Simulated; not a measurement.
# Sb2Te2Br2, HSE06: a self-consistent calculation at fixed positions

Program: an electronic-structure code (development build), plane waves with its own PAW datasets. The cell is a known structure type with other elements put in, then strained and with its atoms displaced. It was generated, and needn't be a real material.

## Input

Lengths are in Å, energies in eV and positions fractional. Keys for the starting density, mixing and convergence are left out.

```yaml
crystal:
  lattice:
    - [7.472928, -0.175231, -0.059204]
    - [0.235046, 5.739914, 3.894824]
    - [-1.170287, -0.910875, 3.845271]
  atoms:
    - { symbol: Sb, position: [0.742512, 0.519017, 0.598696] }
    - { symbol: Sb, position: [0.253124, 0.471097, 0.430971] }
    - { symbol: Te, position: [0.105613, 0.248383, 0.999176] }
    - { symbol: Te, position: [0.962136, 0.779155, 0.180653] }
    - { symbol: Br, position: [0.664779, 0.207963, 0.268999] }
    - { symbol: Br, position: [0.347595, 0.817833, 0.741392] }
kpoints:
  mp_grid: { grid: [2, 2, 3], shift: [0, 0, 0] }
magnetization:
  spin_polarized: false
scf:
  occupations: { method: gaussian, width: 0.2119 }
hamiltonian:
  pseudopotentials: { kind: paw }
  xc: hse06
basis:
  ecutwfc: 420
```

## Result

The hybrid ran on the mesh above. Its free energy and density were then corrected to a 3×3×5 mesh, by adding the change that a PBE run showed between the two meshes.

- Free energy: -32517.1367 eV per cell, -5419.5228 eV per atom (its zero depends on the PAW datasets)
- Valence electrons: 76
- k-points at the start of the run: 8
- Spin: not polarised

Electrons near each atom are the smooth valence density's integral over a sphere (radii in Å: Sb 1.40, Te 1.40, Br 1.40). The spheres may overlap, only waves up to 11 Å⁻¹ are summed, and the values aren't ionic charges.

| Atom | Electrons |
|---|---|
| Sb 1 | 12.76 |
| Sb 2 | 13.00 |
| Te 3 | 14.11 |
| Te 4 | 14.06 |
| Br 5 | 6.03 |
| Br 6 | 6.05 |

Long-wave Fourier components of the smooth valence density, as its integral over the cell times exp(-iG·r), in electrons:

| h k l | d, Å | Re | Im |
|---|---|---|---|
| 1 0 0 | 7.114 | 17.7 | -5.22 |
| 0 1 0 | 6.505 | -19.0 | -1.22 |
| 1 1 0 | 5.104 | -5.12 | 1.82 |
| 1 -1 0 | 4.545 | 7.44 | -2.08 |
| 0 1 1 | 3.844 | 19.3 | -8.48 |
| 1 -1 -1 | 3.803 | 7.20 | 7.62 |
| 1 0 -1 | 3.794 | 15.5 | 5.30 |
| 0 0 1 | 3.701 | -2.64 | -8.12 |
| 2 0 0 | 3.557 | -10.7 | -5.64 |
| 2 1 0 | 3.285 | -0.65 | 9.28 |
| 0 2 0 | 3.252 | -6.52 | 5.37 |
| 1 2 0 | 3.097 | -6.75 | 6.04 |
| 2 0 -1 | 3.080 | 22.2 | 1.74 |
| 1 1 1 | 3.076 | 17.7 | -4.46 |

This state isn't known to be the ground state.
